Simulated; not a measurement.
# Ba2Fe2Sb2F2, r2SCAN: a self-consistent calculation at fixed positions

Program: an electronic-structure code (development build), plane waves with its own PAW datasets. The cell is a known structure type with other elements put in, at an estimated volume. It was generated, and needn't be a real material.

## Input

Lengths are in Å, energies in eV and positions fractional. Keys for the starting density, mixing and convergence are left out.

```yaml
crystal:
  lattice:
    - [4.35945431, 0.0, 0.0]
    - [0.0, 4.35945431, 0.0]
    - [0.0, 0.0, 9.27259944]
  atoms:
    - { symbol: Ba, position: [0.25, 0.25, 0.35865] }
    - { symbol: Ba, position: [0.75, 0.75, 0.64135] }
    - { symbol: Fe, position: [0.25, 0.75, 0.0], spin: 4.0 }
    - { symbol: Fe, position: [0.75, 0.25, 0.0], spin: -4.0 }
    - { symbol: Sb, position: [0.25, 0.25, 0.81486] }
    - { symbol: Sb, position: [0.75, 0.75, 0.18514] }
    - { symbol: F, position: [0.25, 0.75, 0.5] }
    - { symbol: F, position: [0.75, 0.25, 0.5] }
kpoints:
  mp_grid: { grid: [4, 4, 2], shift: [0.5, 0.5, 0.5] }
magnetization:
  spin_polarized: true
scf:
  occupations: { method: fermi_dirac }
hamiltonian:
  pseudopotentials: { kind: paw }
  xc: r2scan
basis:
  ecutwfc: 500
```

## Result

- Free energy: -35526.4729 eV per cell, -4440.8091 eV per atom (its zero depends on the PAW datasets)
- Energy extrapolated to zero smearing: -35526.4129 eV per cell
- Valence electrons: 96
- k-points at the start of the run: 16 (the crystal's symmetry wasn't imposed)
- Spin: collinear
- Total spin moment of the cell: about 0.0 μB

Electrons near each atom are the smooth valence density's integral over a sphere (radii in Å: Ba 1.40, Fe 1.40, Sb 1.40, F 0.96). The spheres may overlap, only waves up to 11 Å⁻¹ are summed, and the values aren't ionic charges. The spin moments are the program's own, from other spheres that don't overlap.

| Atom | Electrons | Spin moment, μB |
|---|---|---|
| Ba 1 | 7.42 | 0.00 |
| Ba 2 | 7.42 | 0.00 |
| Fe 3 | 15.15 | 3.21 |
| Fe 4 | 15.15 | -3.21 |
| Sb 5 | 13.26 | 0.00 |
| Sb 6 | 13.26 | 0.00 |
| F 7 | 6.77 | 0.00 |
| F 8 | 6.77 | 0.00 |

Long-wave Fourier components of the smooth valence density, as its integral over the cell times exp(-iG·r), in electrons:

| h k l | d, Å | Re | Im |
|---|---|---|---|
| 0 0 1 | 9.273 | 17.1 | 0.00 |
| 0 0 2 | 4.636 | 21.4 | 0.00 |
| 1 0 0 | 4.359 | 0.02 | 0.00 |
| 0 1 1 | 3.945 | 12.0 | 0.00 |
| 0 1 -1 | 3.945 | -12.0 | 0.00 |
| 1 0 1 | 3.945 | 12.0 | 0.00 |
| 1 0 -1 | 3.945 | -11.9 | 0.00 |
| 0 1 2 | 3.176 | 21.0 | 0.00 |
| 0 1 -2 | 3.176 | -21.0 | 0.00 |
| 1 0 2 | 3.176 | 21.0 | 0.00 |
| 1 0 -2 | 3.176 | -21.0 | 0.00 |
| 0 0 3 | 3.091 | 1.07 | 0.00 |
| 1 1 0 | 3.083 | 8.84 | 0.00 |
| 1 -1 0 | 3.083 | -8.84 | 0.00 |

This state isn't known to be the ground state.
